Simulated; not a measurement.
# La2Al2, PBE: a self-consistent calculation at fixed positions

Program: an electronic-structure code (development build), plane waves with its own PAW datasets. The cell is a known structure type with other elements put in, at an estimated volume. It was generated, and needn't be a real material.

## Input

Lengths are in Å, energies in eV and positions fractional. Keys for the starting density, mixing and convergence are left out.

```yaml
crystal:
  lattice:
    - [3.843964, 0.0, 0.0]
    - [-1.921982, 3.328974, 0.0]
    - [-1.921982, 1.109658, 8.618767]
  atoms:
    - { symbol: La, position: [0.22101, 0.77899, 0.66303] }
    - { symbol: La, position: [0.77899, 0.22101, 0.33697] }
    - { symbol: Al, position: [0.3843, 0.6157, 0.1529] }
    - { symbol: Al, position: [0.6157, 0.3843, 0.8471] }
kpoints:
  mp_grid: { grid: [5, 5, 2], shift: [0.0, 0.0, 0.0] }
magnetization:
  spin_polarized: false
scf:
  occupations: { method: gaussian, width: 0.0168 }
  lower_state_search: "off"
hamiltonian:
  pseudopotentials: { kind: paw }
  xc: pbe
basis:
  ecutwfc: 420
```

## Result

- Free energy: -13571.8430 eV per cell, -3392.9607 eV per atom (its zero depends on the PAW datasets)
- Energy extrapolated to zero smearing: -13571.8424 eV per cell
- Valence electrons: 28
- k-points at the start of the run: 18
- Spin: not polarised

Electrons near each atom are the smooth valence density's integral over a sphere (radii in Å: La 1.40, Al 1.40). The spheres may overlap, only waves up to 11 Å⁻¹ are summed, and the values aren't ionic charges.

| Atom | Electrons |
|---|---|
| La 1 | 8.47 |
| La 2 | 8.47 |
| Al 3 | 2.07 |
| Al 4 | 2.07 |

Long-wave Fourier components of the smooth valence density, as the integral over the cell of the density times exp(-iG·r), in electrons:

| h k l | d, Å | Re | Im |
|---|---|---|---|
| 0 0 1 | 8.619 | -7.06 | 0.00 |
| 0 0 2 | 4.309 | -7.13 | 0.00 |
| 0 1 0 | 3.302 | 0.62 | 0.00 |
| 1 0 0 | 3.302 | 0.62 | 0.00 |
| 1 -1 -1 | 3.302 | 0.63 | 0.00 |
| 0 1 1 | 3.224 | -8.03 | 0.00 |
| 1 0 -1 | 3.224 | -8.03 | 0.00 |
| 1 -1 0 | 3.224 | -8.02 | 0.00 |
| 0 1 -1 | 2.960 | 5.01 | 0.00 |
| 1 0 1 | 2.960 | 5.01 | 0.00 |
| 1 -1 -2 | 2.960 | 5.02 | 0.00 |
| 0 0 3 | 2.873 | 6.69 | 0.00 |
| 1 0 -2 | 2.799 | 6.18 | 0.00 |
| 0 1 2 | 2.799 | 6.18 | 0.00 |

This state isn't known to be the ground state.
